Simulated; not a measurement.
# Sm2Sn2, PBE: a self-consistent calculation at fixed positions

Program: an electronic-structure code (development build), plane waves with its own PAW datasets. The cell is a known structure type with other elements put in, at an estimated volume. It was generated, and needn't be a real material.

## Input

Lengths are in Å, energies in eV and positions fractional. Keys for the starting density, mixing and convergence are left out.

```yaml
crystal:
  lattice:
    - [2.17818309, 3.77272316, 0.0]
    - [-2.17818309, 3.77272316, 0.0]
    - [0.0, 0.0, 6.97289167]
  atoms:
    - { symbol: Sm, position: [0.33333, 0.33334, 0.0] }
    - { symbol: Sm, position: [0.66666, 0.66667, 0.5] }
    - { symbol: Sn, position: [0.33333, 0.33334, 0.382] }
    - { symbol: Sn, position: [0.66666, 0.66667, 0.882] }
kpoints:
  mp_grid: { grid: [5, 5, 3], shift: [0.0, 0.0, 0.0] }
magnetization:
  spin_polarized: true
scf:
  occupations: { method: fermi_dirac, width: 0.0416 }
hamiltonian:
  pseudopotentials: { kind: paw }
  xc: pbe
basis:
  ecutwfc: 420
```

## Result

- Free energy: -28532.1231 eV per cell, -7133.0308 eV per atom (its zero depends on the PAW datasets)
- Energy extrapolated to zero smearing: -28532.0856 eV per cell
- Valence electrons: 60
- k-points at the start of the run: 38 (the crystal's symmetry wasn't imposed)
- Spin: collinear
- Total spin moment of the cell: about 0.0 μB

Electrons near each atom are the smooth valence density's integral over a sphere (radii in Å: Sm 1.40, Sn 1.40). The spheres may overlap, only waves up to 11 Å⁻¹ are summed, and the values aren't ionic charges. The spin moments are the program's own, from other spheres that don't overlap.

| Atom | Electrons | Spin moment, μB |
|---|---|---|
| Sm 1 | 14.13 | -5.45 |
| Sm 2 | 14.13 | 5.45 |
| Sn 3 | 12.72 | 0.02 |
| Sn 4 | 12.72 | -0.02 |

Long-wave Fourier components of the smooth valence density, as its integral over the cell times exp(-iG·r), in electrons:

| h k l | d, Å | Re | Im |
|---|---|---|---|
| 0 1 0 | 3.773 | -20.2 | 0.00 |
| 1 0 0 | 3.773 | -20.2 | 0.00 |
| 1 1 0 | 3.773 | -20.2 | 0.00 |
| 0 0 2 | 3.486 | 21.4 | 18.3 |
| 0 1 1 | 3.318 | -10.4 | -5.16 |
| 0 1 -1 | 3.318 | 10.4 | -5.16 |
| 1 0 1 | 3.318 | -10.4 | -5.16 |
| 1 0 -1 | 3.318 | 10.4 | -5.16 |
| 1 1 1 | 3.318 | 10.4 | 5.16 |
| 1 1 -1 | 3.318 | -10.4 | 5.16 |
| 0 1 2 | 2.561 | -8.05 | -6.90 |
| 0 1 -2 | 2.561 | -8.05 | 6.90 |
| 1 0 2 | 2.561 | -8.05 | -6.90 |
| 1 0 -2 | 2.561 | -8.05 | 6.90 |

This state isn't known to be the ground state. An open f shell has many self-consistent states, and a run often ends in a higher one.
